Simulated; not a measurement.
# Li8As8, PBE: a self-consistent calculation at fixed positions

Program: an electronic-structure code (development build), plane waves with its own PAW datasets. The cell is disordered. It was generated, and needn't be a real material.

## Input

Lengths are in Å, energies in eV and positions fractional. Keys for the starting density, mixing and convergence are left out.

```yaml
crystal:
  lattice:
    - [6.84894, -0.674002, 0.217423]
    - [-0.63021, 6.805641, 0.214136]
    - [0.528888, 0.942095, 6.815322]
  atoms:
    - { symbol: Li, position: [0.915026, 0.548689, 0.143908] }
    - { symbol: Li, position: [0.139849, 0.078631, 0.445513] }
    - { symbol: Li, position: [0.692643, 0.036102, 0.875354] }
    - { symbol: Li, position: [0.791814, 0.559422, 0.586904] }
    - { symbol: Li, position: [0.590795, 0.391497, 0.964086] }
    - { symbol: Li, position: [0.353741, 0.479481, 0.383629] }
    - { symbol: Li, position: [0.047705, 0.312704, 0.725928] }
    - { symbol: Li, position: [0.488735, 0.77718, 0.602601] }
    - { symbol: As, position: [0.711298, 0.225573, 0.417984] }
    - { symbol: As, position: [0.101602, 0.754878, 0.745775] }
    - { symbol: As, position: [0.191161, 0.321422, 0.081502] }
    - { symbol: As, position: [0.461286, 0.99603, 0.23352] }
    - { symbol: As, position: [0.40523, 0.195497, 0.696154] }
    - { symbol: As, position: [0.398711, 0.700715, 0.00679] }
    - { symbol: As, position: [0.133471, 0.932681, 0.059159] }
    - { symbol: As, position: [0.804977, 0.894729, 0.309759] }
kpoints:
  mp_grid: { grid: [3, 3, 3], shift: [0.0, 0.0, 0.0] }
magnetization:
  spin_polarized: false
scf:
  occupations: { method: fermi_dirac }
  lower_state_search: "off"
hamiltonian:
  pseudopotentials: { kind: paw }
  xc: pbe
basis:
  ecutwfc: 420
```

## Result

- Free energy: -40489.0476 eV per cell, -2530.5655 eV per atom (its zero depends on the PAW datasets)
- Energy extrapolated to zero smearing: -40488.9366 eV per cell
- Valence electrons: 144
- k-points at the start of the run: 14
- Spin: not polarised

Electrons near each atom are the smooth valence density's integral over a sphere (radii in Å: Li 1.40, As 1.40). The spheres may overlap, only waves up to 11 Å⁻¹ are summed, and the values aren't ionic charges.

| Atom | Electrons |
|---|---|
| Li 1 | 2.61 |
| Li 2 | 2.72 |
| Li 3 | 2.55 |
| Li 4 | 2.62 |
| Li 5 | 2.61 |
| Li 6 | 2.55 |
| Li 7 | 2.54 |
| Li 8 | 2.63 |
| As 9 | 13.94 |
| As 10 | 13.85 |
| As 11 | 13.96 |
| As 12 | 13.98 |
| As 13 | 13.91 |
| As 14 | 13.96 |
| As 15 | 13.99 |
| As 16 | 13.95 |

Long-wave Fourier components of the smooth valence density, as its integral over the cell times exp(-iG·r), in electrons:

| h k l | d, Å | Re | Im |
|---|---|---|---|
| 0 0 1 | 6.756 | 14.8 | -15.5 |
| 1 0 0 | 6.707 | -9.43 | -21.5 |
| 0 1 0 | 6.604 | 28.6 | 0.38 |
| 1 -1 0 | 5.283 | -8.87 | -9.85 |
| 0 1 1 | 5.220 | -5.92 | -1.54 |
| 1 0 1 | 5.097 | 20.1 | -30.9 |
| 1 0 -1 | 4.481 | -11.4 | -37.4 |
| 0 1 -1 | 4.345 | -1.22 | 32.7 |
| 1 1 0 | 4.284 | 0.41 | 14.8 |
| 1 -1 -1 | 4.254 | -13.5 | 11.5 |
| 1 -1 1 | 4.075 | 27.9 | 5.84 |
| 1 1 1 | 3.996 | -1.85 | -7.85 |
| 0 0 2 | 3.378 | -5.27 | -10.5 |
| 2 0 0 | 3.353 | -5.70 | -2.28 |

This state isn't known to be the ground state.
